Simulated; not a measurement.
# N2As2V6, r2SCAN: a self-consistent calculation at fixed positions

Program: an electronic-structure code (development build), plane waves with its own PAW datasets. The cell is a known structure type with other elements put in, at an estimated volume. It was generated, and needn't be a real material.

## Input

Lengths are in Å, energies in eV and positions fractional. Keys for the starting density, mixing and convergence are left out.

```yaml
crystal:
  lattice:
    - [0.0, 5.52117444, 0.0]
    - [5.52117444, 0.0, 0.0]
    - [2.76058722, 2.76058722, -4.15427135]
  atoms:
    - { symbol: "N", position: [0.0, 0.0, 0.0] }
    - { symbol: "N", position: [0.5, 0.5, 0.0] }
    - { symbol: As, position: [0.75, 0.25, 0.5] }
    - { symbol: As, position: [0.25, 0.75, 0.5] }
    - { symbol: V, position: [0.685, 0.185, 0.0] }
    - { symbol: V, position: [0.185, 0.315, 0.0] }
    - { symbol: V, position: [0.315, 0.815, 0.0] }
    - { symbol: V, position: [0.815, 0.685, 0.0] }
    - { symbol: V, position: [0.25, 0.25, 0.5] }
    - { symbol: V, position: [0.75, 0.75, 0.5] }
kpoints:
  mp_grid: { grid: [4, 4, 4], shift: [0.0, 0.0, 0.5] }
magnetization:
  spin_polarized: false
scf:
  occupations: { method: fermi_dirac, width: 0.011 }
  lower_state_search: "off"
hamiltonian:
  pseudopotentials: { kind: paw }
  xc: r2scan
basis:
  ecutwfc: 500
```

## Result

- Free energy: -28008.4363 eV per cell, -2800.8436 eV per atom (its zero depends on the PAW datasets)
- Energy extrapolated to zero smearing: -28008.4333 eV per cell
- Valence electrons: 118
- k-points at the start of the run: 11
- Spin: not polarised

Electrons near each atom are the smooth valence density's integral over a sphere (radii in Å: N 1.02, As 1.40, V 1.40). The spheres may overlap, only waves up to 11 Å⁻¹ are summed, and the values aren't ionic charges.

| Atom | Electrons |
|---|---|
| N 1 | 5.14 |
| N 2 | 5.14 |
| As 3 | 14.42 |
| As 4 | 14.42 |
| V 5 | 12.62 |
| V 6 | 12.62 |
| V 7 | 12.62 |
| V 8 | 12.62 |
| V 9 | 12.38 |
| V 10 | 12.38 |

Long-wave Fourier components of the smooth valence density, as the integral over the cell of the density times exp(-iG·r), in electrons:

| h k l | d, Å | Re | Im |
|---|---|---|---|
| 0 0 1 | 4.154 | 4.46 | 0.00 |
| 1 1 1 | 3.904 | -2.04 | 0.00 |
| 1 -1 0 | 3.904 | -2.04 | 0.00 |
| 1 1 0 | 2.845 | 4.76 | 0.00 |
| 1 1 2 | 2.845 | 4.76 | 0.00 |
| 1 -1 1 | 2.845 | 4.76 | 0.00 |
| 1 -1 -1 | 2.845 | 4.76 | 0.00 |
| 0 2 1 | 2.761 | 19.6 | 0.00 |
| 2 0 1 | 2.761 | 19.6 | 0.00 |
| 1 2 1 | 2.367 | 18.3 | 0.00 |
| 1 2 2 | 2.367 | 18.3 | 0.00 |
| 1 -2 0 | 2.367 | -18.3 | 0.00 |
| 1 -2 -1 | 2.367 | -18.3 | 0.00 |
| 2 1 1 | 2.367 | -18.3 | 0.00 |

This state isn't known to be the ground state.
